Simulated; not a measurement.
# Cl8, a composed functional: a self-consistent calculation at fixed positions

Program: an electronic-structure code (development build), plane waves with its own PAW datasets. The cell is strained, with displaced atoms. It was generated, and needn't be a real material.

## Input

Lengths are in Å, energies in eV and positions fractional. Keys for the starting density, mixing and convergence are left out.

```yaml
crystal:
  lattice:
    - [-6.543393, -0.15976, 0.037591]
    - [-0.211477, -8.3326, 0.105907]
    - [-0.026988, -0.057441, 4.460235]
  atoms:
    - { symbol: Cl, position: [0.995351, 0.894906, 0.126996] }
    - { symbol: Cl, position: [0.481533, 0.89413, 0.62643] }
    - { symbol: Cl, position: [0.986265, 0.60304, 0.625949] }
    - { symbol: Cl, position: [0.535049, 0.591609, 0.185532] }
    - { symbol: Cl, position: [0.998687, 0.087134, 0.872638] }
    - { symbol: Cl, position: [0.499548, 0.125991, 0.369482] }
    - { symbol: Cl, position: [0.003186, 0.402543, 0.377357] }
    - { symbol: Cl, position: [0.510556, 0.41765, 0.871704] }
kpoints:
  mp_grid: { grid: [3, 2, 4], shift: [0.0, 0.5, 0.5] }
magnetization:
  spin_polarized: false
scf:
  occupations: { method: methfessel_paxton, width: 0.1551 }
  lower_state_search: "off"
hamiltonian:
  pseudopotentials: { kind: paw }
  xc: { exchange: r2scan, correlation: pbesol }
basis:
  ecutwfc: 500
```

## Result

- Free energy: -8691.7924 eV per cell, -1086.4741 eV per atom (its zero depends on the PAW datasets)
- Energy extrapolated to zero smearing: -8691.7924 eV per cell
- Valence electrons: 56
- k-points at the start of the run: 12
- Spin: not polarised

Electrons near each atom are the smooth valence density's integral over a sphere (radii in Å: Cl 1.28). The spheres may overlap, only waves up to 11 Å⁻¹ are summed, and the values aren't ionic charges.

| Atom | Electrons |
|---|---|
| Cl 1 | 6.31 |
| Cl 2 | 6.01 |
| Cl 3 | 6.19 |
| Cl 4 | 6.16 |
| Cl 5 | 6.31 |
| Cl 6 | 6.01 |
| Cl 7 | 6.19 |
| Cl 8 | 6.15 |

Long-wave Fourier components of the smooth valence density, as its integral over the cell times exp(-iG·r), in electrons:

| h k l | d, Å | Re | Im |
|---|---|---|---|
| 0 1 0 | 8.323 | -1.17 | 0.49 |
| 1 0 0 | 6.537 | 0.19 | 1.61 |
| 1 1 0 | 5.269 | 0.74 | -0.97 |
| 1 -1 0 | 5.021 | 1.70 | -2.87 |
| 0 0 1 | 4.459 | -1.55 | -1.01 |
| 0 2 0 | 4.162 | 11.9 | -0.11 |
| 0 1 1 | 3.972 | 1.05 | 1.01 |
| 0 1 -1 | 3.890 | 1.97 | -1.18 |
| 1 0 1 | 3.702 | 1.89 | 1.80 |
| 1 0 -1 | 3.665 | 0.43 | -0.08 |
| 1 2 0 | 3.592 | 2.20 | 1.08 |
| 1 1 1 | 3.446 | 17.1 | 0.78 |
| 1 -2 0 | 3.434 | -0.56 | -0.03 |
| 1 1 -1 | 3.363 | 15.9 | 0.35 |

This state isn't known to be the ground state.
